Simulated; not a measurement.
# YbFe2Zn4, r2SCAN: a self-consistent calculation at fixed positions

Program: an electronic-structure code (development build), plane waves with its own PAW datasets. The cell is a known structure type with other elements put in, then strained and with its atoms displaced. It was generated, and needn't be a real material.

## Input

Lengths are in Å, energies in eV and positions fractional. Keys for the starting density, mixing and convergence are left out.

```yaml
crystal:
  lattice:
    - [3.681334, -0.001344, -0.00186]
    - [-1.841831, 3.200103, -0.003563]
    - [-1.84555, 1.054606, 8.897273]
  atoms:
    - { symbol: Yb, position: [0.013409, 0.010992, 0.996966] }
    - { symbol: Fe, position: [0.215994, 0.772725, 0.647421] }
    - { symbol: Fe, position: [0.785076, 0.215942, 0.355777] }
    - { symbol: Zn, position: [0.309955, 0.722802, 0.885136] }
    - { symbol: Zn, position: [0.699028, 0.290009, 0.117784] }
    - { symbol: Zn, position: [0.14448, 0.877437, 0.386016] }
    - { symbol: Zn, position: [0.86998, 0.139608, 0.611318] }
kpoints:
  mp_grid: { grid: [6, 6, 2], shift: [0.0, 0.5, 0.0] }
magnetization:
  spin_polarized: false
scf:
  occupations: { method: fermi_dirac }
  lower_state_search: standard
hamiltonian:
  pseudopotentials: { kind: paw }
  xc: r2scan
basis:
  ecutwfc: 500
```

## Result

- Free energy: -36067.9036 eV per cell, -5152.5577 eV per atom (its zero depends on the PAW datasets)
- Energy extrapolated to zero smearing: -36067.7441 eV per cell
- Valence electrons: 104
- k-points at the start of the run: 36
- Spin: not polarised

Electrons near each atom are the smooth valence density's integral over a sphere (radii in Å: Yb 1.40, Fe 1.40, Zn 1.40). The spheres may overlap, only waves up to 11 Å⁻¹ are summed, and the values aren't ionic charges.

| Atom | Electrons |
|---|---|
| Yb 1 | 22.76 |
| Fe 2 | 16.33 |
| Fe 3 | 16.39 |
| Zn 4 | 12.14 |
| Zn 5 | 12.06 |
| Zn 6 | 12.09 |
| Zn 7 | 12.10 |

Long-wave Fourier components of the smooth valence density, as its integral over the cell times exp(-iG·r), in electrons:

| h k l | d, Å | Re | Im |
|---|---|---|---|
| 0 0 1 | 8.898 | 3.72 | 0.32 |
| 0 0 2 | 4.449 | 18.0 | 0.91 |
| 0 1 0 | 3.178 | 29.2 | -1.51 |
| 1 -1 -1 | 3.169 | 30.9 | -0.86 |
| 1 0 0 | 3.167 | 27.2 | -1.78 |
| 0 1 1 | 3.109 | -18.7 | -0.66 |
| 1 -1 0 | 3.105 | -21.4 | 0.40 |
| 1 0 -1 | 3.104 | -19.7 | -1.59 |
| 0 0 3 | 2.966 | 36.5 | 0.79 |
| 0 1 -1 | 2.888 | 22.9 | 0.05 |
| 1 -1 -2 | 2.879 | 20.3 | -0.75 |
| 1 0 1 | 2.876 | 20.2 | -0.85 |
| 1 0 -2 | 2.741 | 8.76 | -0.77 |
| 0 1 2 | 2.741 | 9.37 | 1.13 |

This state isn't known to be the ground state.
